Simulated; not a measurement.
# Y, a composed functional: a self-consistent calculation at fixed positions

Program: an electronic-structure code (development build), plane waves with its own PAW datasets. The system is an isolated atom, molecule or cluster in a periodic box.

## Input

Lengths are in Å, energies in eV and positions fractional. Keys for the starting density, mixing and convergence are left out.

```yaml
crystal:
  lattice:
    - [10.198111, 0.0, 0.0]
    - [0.0, 9.412695, 0.0]
    - [0.0, 0.0, 10.698778]
  atoms:
    - { symbol: "Y", position: [0.980549, 0.924348, 0.467829] }
kpoints:
  mp_grid: { grid: [1, 1, 1], shift: [0.0, 0.0, 0.0] }
magnetization:
  spin_polarized: false
scf:
  occupations: { method: fermi_dirac }
  lower_state_search: "off"
hamiltonian:
  pseudopotentials: { kind: paw }
  xc: { exchange: { rpw86: 0.56, b88: 0.44 }, correlation: pbe }
basis:
  ecutwfc: 420
```

## Result

- Free energy: -3872.2517 eV per cell, -3872.2517 eV per atom (its zero depends on the PAW datasets)
- Energy extrapolated to zero smearing: -3872.0894 eV per cell
- Valence electrons: 11
- k-points at the start of the run: 1
- Spin: not polarised

Electrons near each atom are the smooth valence density's integral over a sphere (radii in Å: Y 1.40). The spheres may overlap, only waves up to 11 Å⁻¹ are summed, and the values aren't ionic charges.

| Atom | Electrons |
|---|---|
| Y 1 | 8.68 |

Long-wave Fourier components of the smooth valence density, as its integral over the cell times exp(-iG·r), in electrons:

| h k l | d, Å | Re | Im |
|---|---|---|---|
| 0 0 1 | 10.699 | -9.88 | -2.02 |
| 1 0 0 | 10.198 | 9.92 | 1.22 |
| 0 1 0 | 9.413 | 8.75 | 4.50 |
| 1 0 1 | 7.382 | -8.77 | -2.95 |
| 1 0 -1 | 7.382 | -9.22 | 0.74 |
| 0 1 1 | 7.067 | -7.10 | -5.71 |
| 0 1 -1 | 7.067 | -8.77 | -2.46 |
| 1 1 0 | 6.917 | 7.48 | 5.09 |
| 1 -1 0 | 6.917 | 8.48 | -3.13 |
| 1 1 1 | 5.809 | -5.88 | -6.05 |
| 1 1 -1 | 5.809 | -7.78 | -3.25 |
| 1 -1 1 | 5.809 | -8.34 | 1.27 |
| 1 -1 -1 | 5.809 | -7.17 | 4.45 |
| 0 0 2 | 5.349 | 7.47 | 3.19 |

This state isn't known to be the ground state.
